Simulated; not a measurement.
# HoSi2Pt2, PBE: a self-consistent calculation at fixed positions

Program: an electronic-structure code (development build), plane waves with its own PAW datasets. The cell is strained, with displaced atoms. It was generated, and needn't be a real material.

## Input

Lengths are in Å, energies in eV and positions fractional. Keys for the starting density, mixing and convergence are left out.

```yaml
crystal:
  lattice:
    - [0.007653, 4.209767, 0.0085]
    - [4.210556, 0.007653, 0.03304]
    - [2.069943, 2.098635, -4.974578]
  atoms:
    - { symbol: Ho, position: [0.010084, 0.028923, 0.027963] }
    - { symbol: Si, position: [0.445621, 0.410662, 0.234132] }
    - { symbol: Si, position: [0.619896, 0.657587, 0.743411] }
    - { symbol: Pt, position: [0.804739, 0.282732, 0.517077] }
    - { symbol: Pt, position: [0.352844, 0.813217, 0.477293] }
kpoints:
  mp_grid: { grid: [5, 5, 4], shift: [0.0, 0.0, 0.0] }
magnetization:
  spin_polarized: false
scf:
  occupations: { method: fermi_dirac }
  lower_state_search: "off"
hamiltonian:
  pseudopotentials: { kind: paw }
  xc: pbe
basis:
  ecutwfc: 420
```

## Result

- Free energy: -37638.7232 eV per cell, -7527.7446 eV per atom (its zero depends on the PAW datasets)
- Energy extrapolated to zero smearing: -37638.3580 eV per cell
- Valence electrons: 65
- k-points at the start of the run: 51
- Spin: not polarised

Electrons near each atom are the smooth valence density's integral over a sphere (radii in Å: Ho 1.40, Si 1.40, Pt 1.40). The spheres may overlap, only waves up to 11 Å⁻¹ are summed, and the values aren't ionic charges.

| Atom | Electrons |
|---|---|
| Ho 1 | 18.95 |
| Si 2 | 3.74 |
| Si 3 | 4.07 |
| Pt 4 | 17.20 |
| Pt 5 | 17.34 |

Long-wave Fourier components of the smooth valence density, as its integral over the cell times exp(-iG·r), in electrons:

| h k l | d, Å | Re | Im |
|---|---|---|---|
| 0 0 1 | 4.995 | -12.1 | -3.56 |
| 0 1 0 | 3.902 | 15.3 | -3.05 |
| 1 0 0 | 3.885 | 9.07 | 1.59 |
| 1 0 1 | 3.874 | 13.9 | -3.77 |
| 0 1 1 | 3.858 | 12.8 | -5.34 |
| 1 1 1 | 2.982 | -0.97 | 8.94 |
| 1 -1 0 | 2.971 | -5.73 | 5.80 |
| 0 1 -1 | 2.632 | 9.22 | 0.98 |
| 1 0 -1 | 2.617 | 17.3 | -1.31 |
| 1 0 2 | 2.607 | 13.9 | -5.80 |
| 0 1 2 | 2.592 | 8.51 | -5.46 |
| 1 1 0 | 2.576 | 24.5 | -15.9 |
| 1 -1 1 | 2.563 | 29.8 | -3.95 |
| 1 1 2 | 2.545 | 22.8 | -19.3 |

This state isn't known to be the ground state.
